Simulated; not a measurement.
# N2SbTh2, PBE: a self-consistent calculation at fixed positions

Program: an electronic-structure code (development build), plane waves with its own PAW datasets. The cell matches entry 2106251 of the Crystallography Open Database, at 0.978 times its volume per atom.

## Input

Lengths are in Å, energies in eV and positions fractional. Keys for the starting density, mixing and convergence are left out.

```yaml
crystal:
  lattice:
    - [0.0, 4.018969, 0.0]
    - [4.018969, 0.0, 0.0]
    - [2.009484, 2.009484, -6.734676]
  atoms:
    - { symbol: "N", position: [0.25, 0.75, 0.5] }
    - { symbol: "N", position: [0.75, 0.25, 0.5] }
    - { symbol: Sb, position: [0.0, 0.0, 0.0] }
    - { symbol: Th, position: [0.344, 0.344, 0.312] }
    - { symbol: Th, position: [0.656, 0.656, 0.688] }
kpoints:
  mp_grid: { grid: [5, 5, 3], shift: [0.5, 0.5, 0.5] }
magnetization:
  spin_polarized: false
scf:
  occupations: { method: fermi_dirac }
  lower_state_search: "off"
hamiltonian:
  pseudopotentials: { kind: paw }
  xc: pbe
basis:
  ecutwfc: 420
```

## Result

- Free energy: -33727.0436 eV per cell, -6745.4087 eV per atom (its zero depends on the PAW datasets)
- Energy extrapolated to zero smearing: -33726.9822 eV per cell
- Valence electrons: 49
- k-points at the start of the run: 24
- Spin: not polarised

Electrons near each atom are the smooth valence density's integral over a sphere (radii in Å: N 1.02, Sb 1.40, Th 1.40). The spheres may overlap, only waves up to 11 Å⁻¹ are summed, and the values aren't ionic charges.

| Atom | Electrons |
|---|---|
| N 1 | 4.93 |
| N 2 | 4.93 |
| Sb 3 | 13.14 |
| Th 4 | 8.66 |
| Th 5 | 8.66 |

Long-wave Fourier components of the smooth valence density, as its integral over the cell times exp(-iG·r), in electrons:

| h k l | d, Å | Re | Im |
|---|---|---|---|
| 0 0 1 | 6.735 | -3.35 | 0.00 |
| 0 1 0 | 3.851 | 4.27 | 0.00 |
| 1 0 0 | 3.851 | 4.27 | 0.00 |
| 0 1 1 | 3.851 | 4.27 | 0.00 |
| 1 0 1 | 3.851 | 4.27 | 0.00 |
| 0 0 2 | 3.367 | 10.6 | 0.00 |
| 0 1 2 | 2.994 | 16.4 | 0.00 |
| 0 1 -1 | 2.994 | 16.4 | 0.00 |
| 1 0 2 | 2.994 | 16.4 | 0.00 |
| 1 0 -1 | 2.994 | 16.4 | 0.00 |
| 1 1 1 | 2.842 | 8.64 | 0.00 |
| 1 -1 0 | 2.842 | 8.64 | 0.00 |
| 1 1 0 | 2.618 | 11.8 | 0.00 |
| 1 -1 1 | 2.618 | 11.8 | 0.00 |

This state isn't known to be the ground state.
